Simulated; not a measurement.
# ReCaSr2O6, r2SCAN: a self-consistent calculation at fixed positions

Program: an electronic-structure code (development build), plane waves with its own PAW datasets. The cell is a known structure type with other elements put in, at an estimated volume. It was generated, and needn't be a real material.

## Input

Lengths are in Å, energies in eV and positions fractional. Keys for the starting density, mixing and convergence are left out.

```yaml
crystal:
  lattice:
    - [0.0, 4.16911467, 4.16911467]
    - [4.16911467, 0.0, 4.16911467]
    - [4.16911467, 4.16911467, 0.0]
  atoms:
    - { symbol: Re, position: [0.0, 0.0, 0.0], spin: 1.0 }
    - { symbol: Ca, position: [0.5, 0.5, 0.5] }
    - { symbol: Sr, position: [0.25, 0.25, 0.25] }
    - { symbol: Sr, position: [0.75, 0.75, 0.75] }
    - { symbol: O, position: [0.773439349, 0.226560651, 0.226560651] }
    - { symbol: O, position: [0.226560651, 0.773439349, 0.773439349] }
    - { symbol: O, position: [0.226560651, 0.773439349, 0.226560651] }
    - { symbol: O, position: [0.773439349, 0.226560651, 0.773439349] }
    - { symbol: O, position: [0.226560651, 0.226560651, 0.773439349] }
    - { symbol: O, position: [0.773439349, 0.773439349, 0.226560651] }
kpoints:
  mp_grid: { grid: [4, 4, 4], shift: [0.0, 0.0, 0.0] }
magnetization:
  spin_polarized: true
scf:
  occupations: { method: fermi_dirac }
hamiltonian:
  pseudopotentials: { kind: paw }
  xc: r2scan
basis:
  ecutwfc: 500
```

## Result

- Free energy: -23235.5532 eV per cell, -2323.5553 eV per atom (its zero depends on the PAW datasets)
- Energy extrapolated to zero smearing: -23235.5024 eV per cell
- Valence electrons: 81
- k-points at the start of the run: 8
- Spin: collinear
- Total spin moment of the cell: about 1.0 μB

Electrons near each atom are the smooth valence density's integral over a sphere (radii in Å: Re 1.40, Ca 1.40, Sr 1.40, O 0.95). The spheres may overlap, only waves up to 11 Å⁻¹ are summed, and the values aren't ionic charges. The spin moments are the program's own, from other spheres that don't overlap.

| Atom | Electrons | Spin moment, μB |
|---|---|---|
| Re 1 | 14.97 | 0.42 |
| Ca 2 | 8.78 | 0.01 |
| Sr 3 | 7.92 | 0.01 |
| Sr 4 | 7.92 | 0.01 |
| O 5 | 5.77 | 0.01 |
| O 6 | 5.77 | 0.01 |
| O 7 | 5.77 | 0.01 |
| O 8 | 5.77 | 0.01 |
| O 9 | 5.77 | 0.01 |
| O 10 | 5.77 | 0.01 |

Long-wave Fourier components of the smooth valence density, as its integral over the cell times exp(-iG·r), in electrons:

| h k l | d, Å | Re | Im |
|---|---|---|---|
| 0 0 1 | 4.814 | 8.46 | 0.00 |
| 0 1 0 | 4.814 | 8.46 | 0.00 |
| 1 0 0 | 4.814 | 8.46 | 0.00 |
| 1 1 1 | 4.814 | 8.46 | 0.00 |
| 0 1 1 | 4.169 | 16.0 | 0.00 |
| 1 0 1 | 4.169 | 16.0 | 0.00 |
| 1 1 0 | 4.169 | 16.0 | 0.00 |
| 0 1 -1 | 2.948 | 14.2 | 0.00 |
| 1 0 -1 | 2.948 | 14.2 | 0.00 |
| 1 1 2 | 2.948 | 14.2 | 0.00 |
| 1 2 1 | 2.948 | 14.2 | 0.00 |
| 1 -1 0 | 2.948 | 14.2 | 0.00 |
| 2 1 1 | 2.948 | 14.2 | 0.00 |
| 1 1 -1 | 2.514 | 0.61 | 0.00 |

This state isn't known to be the ground state.
